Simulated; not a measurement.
# Cr4C6, a composed functional: a self-consistent calculation at fixed positions

Program: an electronic-structure code (development build), plane waves with its own PAW datasets. The cell is a known structure type with other elements put in, at an estimated volume. It was generated, and needn't be a real material.

## Input

Lengths are in Å, energies in eV and positions fractional. Keys for the starting density, mixing and convergence are left out.

```yaml
crystal:
  lattice:
    - [0.0, 4.97450436, 0.0]
    - [4.31992317, -2.48725168, 0.0]
    - [2.82673229, 0.0, -4.67301566]
  atoms:
    - { symbol: Cr, position: [0.44447, 0.08426, 0.87488] }
    - { symbol: Cr, position: [0.63979, 0.08426, 0.37488] }
    - { symbol: Cr, position: [0.13232, 0.40052, 0.88441] }
    - { symbol: Cr, position: [0.2682, 0.40052, 0.38441] }
    - { symbol: C, position: [0.0811, 0.99, 0.0162] }
    - { symbol: C, position: [0.9089, 0.99, 0.5162] }
    - { symbol: C, position: [0.2453, 0.6756, 0.5001] }
    - { symbol: C, position: [0.4303, 0.6756, 0.0001] }
    - { symbol: C, position: [0.7581, 0.3482, 0.9916] }
    - { symbol: C, position: [0.5901, 0.3482, 0.4916] }
kpoints:
  mp_grid: { grid: [4, 5, 4], shift: [0.5, 0.0, 0.5] }
magnetization:
  spin_polarized: false
scf:
  occupations: { method: fermi_dirac }
  lower_state_search: "off"
hamiltonian:
  pseudopotentials: { kind: paw }
  xc: { exchange: { pbe: 0.89, b88: 0.11 }, correlation: lda }
total_charge: -2
basis:
  ecutwfc: 420
```

## Result

- Free energy: -15113.3658 eV per cell, -1511.3366 eV per atom (its zero depends on the PAW datasets)
- Energy extrapolated to zero smearing: -15113.2629 eV per cell
- Valence electrons: 82
- k-points at the start of the run: 40
- Spin: not polarised

Electrons near each atom are the smooth valence density's integral over a sphere (radii in Å: Cr 1.40, C 1.06). The spheres may overlap, only waves up to 11 Å⁻¹ are summed, and the values aren't ionic charges.

| Atom | Electrons |
|---|---|
| Cr 1 | 15.52 |
| Cr 2 | 15.51 |
| Cr 3 | 15.52 |
| Cr 4 | 15.52 |
| C 5 | 4.20 |
| C 6 | 4.20 |
| C 7 | 4.30 |
| C 8 | 4.30 |
| C 9 | 4.28 |
| C 10 | 4.28 |

Long-wave Fourier components of the smooth valence density, as its integral over the cell times exp(-iG·r), in electrons:

| h k l | d, Å | Re | Im |
|---|---|---|---|
| 1 -1 0 | 4.127 | -11.2 | 14.0 |
| 1 0 0 | 4.127 | -11.2 | -14.0 |
| 0 1 0 | 3.696 | 0.86 | -22.4 |
| 1 0 1 | 3.663 | 10.1 | -2.83 |
| 1 -1 -1 | 3.663 | -10.1 | -2.83 |
| 1 0 -1 | 2.727 | -1.91 | -8.13 |
| 1 -1 1 | 2.727 | 1.91 | -8.14 |
| 0 1 2 | 2.707 | 17.7 | -0.70 |
| 1 1 1 | 2.492 | 0.18 | -22.5 |
| 1 -2 -1 | 2.492 | -0.18 | -22.5 |
| 2 -1 0 | 2.487 | 21.6 | 0.00 |
| 1 0 2 | 2.344 | 10.4 | -10.1 |
| 1 -1 -2 | 2.344 | 10.4 | 10.1 |
| 0 0 2 | 2.337 | 12.6 | 30.6 |

This state isn't known to be the ground state.
